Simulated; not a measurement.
# O4Ni2Na2, r2SCAN: a self-consistent calculation at fixed positions

Program: an electronic-structure code (development build), plane waves with its own PAW datasets. The cell matches entry 4124638 of the Crystallography Open Database, at 0.979 times its volume per atom.

## Input

Lengths are in Å, energies in eV and positions fractional. Keys for the starting density, mixing and convergence are left out.

```yaml
crystal:
  lattice:
    - [4.58971695, 1.41980921, -5.19868602]
    - [2.64600807, -1.41980921, 0.0]
    - [0.70229919, 1.41980921, 5.19868602]
  atoms:
    - { symbol: O, position: [0.2415, 0.278, 0.0365] }
    - { symbol: O, position: [0.7415, 0.278, 0.5365] }
    - { symbol: O, position: [0.2585, 0.722, 0.4635] }
    - { symbol: O, position: [0.7585, 0.722, 0.9635] }
    - { symbol: Ni, position: [0.0, 0.0, 0.0] }
    - { symbol: Ni, position: [0.5, 0.0, 0.5] }
    - { symbol: Na, position: [0.0, 0.5, 0.5] }
    - { symbol: Na, position: [0.5, 0.5, 0.0] }
kpoints:
  mp_grid: { grid: [4, 7, 4], shift: [0.5, 0.0, 0.0] }
magnetization:
  spin_polarized: true
scf:
  occupations: { method: fermi_dirac, width: 0.0118 }
hamiltonian:
  pseudopotentials: { kind: paw }
  xc: r2scan
basis:
  ecutwfc: 500
```

## Result

- Free energy: -16942.8528 eV per cell, -2117.8566 eV per atom (its zero depends on the PAW datasets)
- Energy extrapolated to zero smearing: -16942.8528 eV per cell
- Valence electrons: 78
- k-points at the start of the run: 56
- Spin: collinear
- Total spin moment of the cell: about 2.0 μB

Electrons near each atom are the smooth valence density's integral over a sphere (radii in Å: O 0.95, Ni 1.38, Na 1.40). The spheres may overlap, only waves up to 11 Å⁻¹ are summed, and the values aren't ionic charges. The spin moments are the program's own, from other spheres that don't overlap.

| Atom | Electrons | Spin moment, μB |
|---|---|---|
| O 1 | 5.69 | 0.05 |
| O 2 | 5.69 | 0.05 |
| O 3 | 5.69 | 0.05 |
| O 4 | 5.69 | 0.05 |
| Ni 5 | 18.15 | 0.86 |
| Ni 6 | 18.15 | 0.86 |
| Na 7 | 8.66 | 0.00 |
| Na 8 | 8.66 | 0.00 |

Long-wave Fourier components of the smooth valence density, as its integral over the cell times exp(-iG·r), in electrons:

| h k l | d, Å | Re | Im |
|---|---|---|---|
| 1 0 -1 | 5.199 | 22.4 | 0.00 |
| 2 1 0 | 2.622 | 13.6 | 0.00 |
| 2 0 -2 | 2.599 | 23.7 | 0.00 |
| 1 1 1 | 2.478 | 21.9 | 0.00 |
| 0 1 0 | 2.464 | 9.33 | 0.00 |
| 1 0 1 | 2.464 | 9.33 | 0.00 |
| 2 0 0 | 2.394 | 20.9 | 0.00 |
| 1 1 -1 | 2.394 | 20.9 | 0.00 |
| 3 1 -1 | 2.224 | 47.5 | 0.00 |
| 1 -1 -1 | 2.090 | 44.3 | 0.00 |
| 0 0 2 | 2.090 | 44.3 | 0.00 |
| 0 1 2 | 1.984 | 3.20 | 0.00 |
| 3 0 -1 | 1.967 | 5.70 | 0.00 |
| 2 1 -2 | 1.967 | 5.70 | 0.00 |

This state isn't known to be the ground state.
